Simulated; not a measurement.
# TmRu2Ge2, PBE +U with spin-orbit coupling: a self-consistent calculation at fixed positions

Program: an electronic-structure code (development build), plane waves with its own PAW datasets. The cell is a known structure type with other elements put in, at an estimated volume. It was generated, and needn't be a real material.

## Input

Lengths are in Å, energies in eV and positions fractional. Keys for the starting density, mixing and convergence are left out.

```yaml
crystal:
  lattice:
    - [0.0, 4.138805, 0.0]
    - [4.138805, 0.0, 0.0]
    - [2.069402, 2.069402, -5.15899]
  atoms:
    - { symbol: Tm, position: [0.0, 0.0, 0.0] }
    - { symbol: Ru, position: [0.75, 0.25, 0.5] }
    - { symbol: Ru, position: [0.25, 0.75, 0.5] }
    - { symbol: Ge, position: [0.375, 0.375, 0.25] }
    - { symbol: Ge, position: [0.625, 0.625, 0.75] }
kpoints:
  mp_grid: { grid: [5, 5, 4], shift: [0.0, 0.0, 0.5] }
magnetization:
  noncollinear: true
  spin_orbit: true
scf:
  occupations: { method: fermi_dirac, width: 0.0235 }
hamiltonian:
  pseudopotentials: { kind: paw_fr }
  xc: pbe
  hubbard:
    projectors: all-electron-ortho-atomic
    sites: [{ species: Ru, l: d, u_eff: 6.71 }]
basis:
  ecutwfc: 420
```

## Result

- Free energy: -33267.9967 eV per cell, -6653.5993 eV per atom (its zero depends on the PAW datasets)
- Energy extrapolated to zero smearing: -33267.9676 eV per cell
- Valence electrons: 83
- k-points at the start of the run: 30
- Spin: spinor wavefunctions, with every site's spin moment under 0.01 μB

Electrons near each atom are the smooth valence density's integral over a sphere (radii in Å: Tm 1.40, Ru 1.40, Ge 1.40). The spheres may overlap, only waves up to 11 Å⁻¹ are summed, and the values aren't ionic charges.

| Atom | Electrons |
|---|---|
| Tm 1 | 20.84 |
| Ru 2 | 15.50 |
| Ru 3 | 15.50 |
| Ge 4 | 13.45 |
| Ge 5 | 13.45 |

Eigenvalues of the Hubbard occupation matrices (spin and orbital together):

- Ru 2 4d: 0.62 0.62 0.77 0.77 0.78 0.78 0.84 0.84 0.87 0.87
- Ru 3 4d: 0.62 0.62 0.77 0.77 0.78 0.78 0.84 0.84 0.87 0.87

Long-wave Fourier components of the smooth valence density, as its integral over the cell times exp(-iG·r), in electrons:

| h k l | d, Å | Re | Im |
|---|---|---|---|
| 0 0 1 | 5.159 | -7.35 | 0.00 |
| 0 1 0 | 3.841 | 2.34 | 0.00 |
| 1 0 0 | 3.841 | 2.34 | 0.00 |
| 0 1 1 | 3.841 | 2.34 | 0.00 |
| 1 0 1 | 3.841 | 2.34 | 0.00 |
| 1 1 1 | 2.927 | 15.4 | 0.00 |
| 1 -1 0 | 2.927 | 15.4 | 0.00 |
| 0 1 2 | 2.645 | 27.2 | 0.00 |
| 0 1 -1 | 2.645 | 27.2 | 0.00 |
| 1 0 2 | 2.645 | 27.2 | 0.00 |
| 1 0 -1 | 2.645 | 27.2 | 0.00 |
| 0 0 2 | 2.579 | 13.2 | 0.00 |
| 1 1 0 | 2.546 | 30.6 | 0.00 |
| 1 1 2 | 2.546 | 30.6 | 0.00 |

A later search on this cell and these settings reached a lower state, so the state above isn't the ground state. An open f shell has many self-consistent states, and a run often ends in a higher one.
